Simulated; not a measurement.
# PdReGa2Si2, PBE with spin-orbit coupling: a self-consistent calculation at fixed positions

Program: an electronic-structure code (development build), plane waves with its own PAW datasets. The cell is a crystal's, with a point defect. It was generated, and needn't be a real material.

## Input

Lengths are in Å, energies in eV and positions fractional. Keys for the starting density, mixing and convergence are left out.

```yaml
crystal:
  lattice:
    - [3.280374, 0.006424, 0.004507]
    - [0.006424, 3.22089, 0.008014]
    - [0.011365, 0.020207, 8.192234]
  atoms:
    - { symbol: Pd, position: [0.801418, 0.816641, 0.704558], spin: 1, spin_axis: [0.00139, 0.00247, 1.0] }
    - { symbol: Re, position: [0.278498, 0.318774, 0.246677], spin: 2, spin_axis: [0.00139, 0.00247, 1.0] }
    - { symbol: Ga, position: [0.287655, 0.230596, 0.896518] }
    - { symbol: Ga, position: [0.739557, 0.730379, 0.096517] }
    - { symbol: Si, position: [0.794515, 0.717443, 0.418738] }
    - { symbol: Si, position: [0.227151, 0.232089, 0.582551] }
kpoints:
  mp_grid: { grid: [6, 6, 3], shift: [0.5, 0.0, 0.5] }
magnetization:
  noncollinear: true
  spin_orbit: true
scf:
  occupations: { method: fermi_dirac }
hamiltonian:
  pseudopotentials: { kind: paw_fr }
  xc: pbe
basis:
  ecutwfc: 420
```

## Result

- Free energy: -26707.2944 eV per cell, -4451.2157 eV per atom (its zero depends on the PAW datasets)
- Energy extrapolated to zero smearing: -26707.2572 eV per cell
- Valence electrons: 67
- k-points at the start of the run: 108
- Spin: spinor wavefunctions, with every site's spin moment under 0.01 μB

Electrons near each atom are the smooth valence density's integral over a sphere (radii in Å: Pd 1.40, Re 1.40, Ga 1.40, Si 1.40). The spheres may overlap, only waves up to 11 Å⁻¹ are summed, and the values aren't ionic charges.

| Atom | Electrons |
|---|---|
| Pd 1 | 17.78 |
| Re 2 | 13.78 |
| Ga 3 | 12.13 |
| Ga 4 | 12.52 |
| Si 5 | 3.80 |
| Si 6 | 3.91 |

Long-wave Fourier components of the smooth valence density, as its integral over the cell times exp(-iG·r), in electrons:

| h k l | d, Å | Re | Im |
|---|---|---|---|
| 0 0 1 | 8.192 | 9.46 | 2.88 |
| 0 0 2 | 4.096 | -14.0 | -7.82 |
| 1 0 0 | 3.280 | 0.08 | 3.10 |
| 0 1 0 | 3.221 | 1.10 | 3.16 |
| 1 0 1 | 3.048 | -11.0 | 1.23 |
| 1 0 -1 | 3.042 | 3.58 | -6.95 |
| 0 1 1 | 3.003 | -7.40 | 6.69 |
| 0 1 -1 | 2.993 | 4.64 | -12.4 |
| 0 0 3 | 2.731 | 2.39 | -0.04 |
| 1 0 2 | 2.564 | 17.3 | -3.62 |
| 1 0 -2 | 2.557 | -21.4 | 2.36 |
| 0 1 2 | 2.538 | 18.5 | -1.27 |
| 0 1 -2 | 2.526 | -19.9 | -0.58 |
| 1 1 0 | 2.303 | -27.0 | 8.76 |

This state isn't known to be the ground state.
